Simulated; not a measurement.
# CuO6TeBa2, revPBE: a self-consistent calculation at fixed positions

Program: an electronic-structure code (development build), plane waves with its own PAW datasets. The cell is strained, with displaced atoms. It was generated, and needn't be a real material.

## Input

Lengths are in Å, energies in eV and positions fractional. Keys for the starting density, mixing and convergence are left out.

```yaml
crystal:
  lattice:
    - [0.070167, 5.541922, -0.067116]
    - [5.461004, 0.070167, -0.042666]
    - [2.798566, 2.857925, -4.310161]
  atoms:
    - { symbol: Cu, position: [0.004941, 0.999915, 0.99252] }
    - { symbol: O, position: [0.234761, 0.251257, 0.006672] }
    - { symbol: O, position: [0.247337, 0.759829, 0.005716] }
    - { symbol: O, position: [0.74763, 0.744517, 0.010036] }
    - { symbol: O, position: [0.738438, 0.231394, 0.999893] }
    - { symbol: Te, position: [0.504314, 0.509091, 0.985234] }
    - { symbol: O, position: [0.275337, 0.27666, 0.441212] }
    - { symbol: O, position: [0.70037, 0.706724, 0.570322] }
    - { symbol: Ba, position: [0.751866, 0.279583, 0.489217] }
    - { symbol: Ba, position: [0.253872, 0.741337, 0.498446] }
kpoints:
  mp_grid: { grid: [4, 4, 4], shift: [0.5, 0.0, 0.0] }
magnetization:
  spin_polarized: false
scf:
  occupations: { method: fermi_dirac }
  lower_state_search: "off"
hamiltonian:
  pseudopotentials: { kind: paw }
  xc: revpbe
basis:
  ecutwfc: 420
```

## Result

- Free energy: -28941.1196 eV per cell, -2894.1120 eV per atom (its zero depends on the PAW datasets)
- Energy extrapolated to zero smearing: -28941.0807 eV per cell
- Valence electrons: 91
- k-points at the start of the run: 32
- Spin: not polarised

Electrons near each atom are the smooth valence density's integral over a sphere (radii in Å: Cu 1.40, O 0.95, Te 1.40, Ba 1.40). The spheres may overlap, only waves up to 11 Å⁻¹ are summed, and the values aren't ionic charges.

| Atom | Electrons |
|---|---|
| Cu 1 | 19.19 |
| O 2 | 5.74 |
| O 3 | 5.78 |
| O 4 | 5.74 |
| O 5 | 5.75 |
| Te 6 | 15.46 |
| O 7 | 5.74 |
| O 8 | 5.87 |
| Ba 9 | 7.46 |
| Ba 10 | 7.44 |

Long-wave Fourier components of the smooth valence density, as its integral over the cell times exp(-iG·r), in electrons:

| h k l | d, Å | Re | Im |
|---|---|---|---|
| 1 0 1 | 4.694 | 3.19 | -0.58 |
| 0 1 1 | 4.627 | 4.69 | 0.33 |
| 1 0 0 | 4.592 | 2.10 | -0.41 |
| 0 1 0 | 4.563 | 1.54 | 0.63 |
| 0 0 1 | 4.254 | 27.9 | 0.99 |
| 1 1 1 | 3.938 | 26.8 | 2.16 |
| 1 -1 0 | 3.840 | 26.9 | -0.15 |
| 1 1 2 | 2.931 | 21.2 | 1.95 |
| 1 -1 1 | 2.859 | 20.8 | 1.84 |
| 1 1 0 | 2.850 | 21.1 | -2.67 |
| 1 -1 -1 | 2.842 | 20.9 | -1.57 |
| 2 0 1 | 2.770 | 19.8 | 0.01 |
| 0 2 1 | 2.730 | 19.5 | 0.45 |
| 1 0 2 | 2.549 | 9.54 | -0.43 |

This state isn't known to be the ground state.
